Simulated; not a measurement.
# MoWSr2O6, PBEsol with spin-orbit coupling: a self-consistent calculation at fixed positions

Program: an electronic-structure code (development build), plane waves with its own PAW datasets. The cell is a known structure type with other elements put in, at an estimated volume. It was generated, and needn't be a real material.

## Input

Lengths are in Å, energies in eV and positions fractional. Keys for the starting density, mixing and convergence are left out.

```yaml
crystal:
  lattice:
    - [0.0, 3.965364, 3.965364]
    - [3.965364, 0.0, 3.965364]
    - [3.965364, 3.965364, 0.0]
  atoms:
    - { symbol: Mo, position: [0.0, 0.0, 0.0] }
    - { symbol: W, position: [0.5, 0.5, 0.5] }
    - { symbol: Sr, position: [0.25, 0.25, 0.25] }
    - { symbol: Sr, position: [0.75, 0.75, 0.75] }
    - { symbol: O, position: [0.75, 0.25, 0.25] }
    - { symbol: O, position: [0.25, 0.75, 0.25] }
    - { symbol: O, position: [0.25, 0.75, 0.75] }
    - { symbol: O, position: [0.75, 0.25, 0.75] }
    - { symbol: O, position: [0.25, 0.25, 0.75] }
    - { symbol: O, position: [0.75, 0.75, 0.25] }
kpoints:
  mp_grid: { grid: [4, 4, 4], shift: [0.0, 0.0, 0.0] }
magnetization:
  noncollinear: true
  spin_orbit: true
scf:
  occupations: { method: cold, width: 0.0994 }
hamiltonian:
  pseudopotentials: { kind: paw_fr }
  xc: pbesol
basis:
  ecutwfc: 420
```

## Result

- Free energy: -25539.5765 eV per cell, -2553.9576 eV per atom (its zero depends on the PAW datasets)
- Energy extrapolated to zero smearing: -25539.5754 eV per cell
- Valence electrons: 84
- k-points at the start of the run: 8
- Spin: spinor wavefunctions, with every site's spin moment under 0.01 μB

Electrons near each atom are the smooth valence density's integral over a sphere (radii in Å: Mo 1.40, W 1.40, Sr 1.40, O 0.95). The spheres may overlap, only waves up to 11 Å⁻¹ are summed, and the values aren't ionic charges.

| Atom | Electrons |
|---|---|
| Mo 1 | 13.54 |
| W 2 | 13.26 |
| Sr 3 | 8.04 |
| Sr 4 | 8.04 |
| O 5 | 5.76 |
| O 6 | 5.76 |
| O 7 | 5.76 |
| O 8 | 5.76 |
| O 9 | 5.76 |
| O 10 | 5.76 |

Long-wave Fourier components of the smooth valence density, as its integral over the cell times exp(-iG·r), in electrons:

| h k l | d, Å | Re | Im |
|---|---|---|---|
| 0 0 1 | 4.579 | 0.28 | 0.00 |
| 0 1 0 | 4.579 | 0.28 | 0.00 |
| 1 0 0 | 4.579 | 0.28 | 0.00 |
| 1 1 1 | 4.579 | 0.28 | 0.00 |
| 0 1 1 | 3.965 | 17.0 | 0.00 |
| 1 0 1 | 3.965 | 17.0 | 0.00 |
| 1 1 0 | 3.965 | 17.0 | 0.00 |
| 0 1 -1 | 2.804 | 13.7 | 0.00 |
| 1 0 -1 | 2.804 | 13.7 | 0.00 |
| 1 1 2 | 2.804 | 13.7 | 0.00 |
| 1 2 1 | 2.804 | 13.7 | 0.00 |
| 1 -1 0 | 2.804 | 13.7 | 0.00 |
| 2 1 1 | 2.804 | 13.7 | 0.00 |
| 0 1 2 | 2.391 | 0.45 | 0.00 |

This state isn't known to be the ground state.
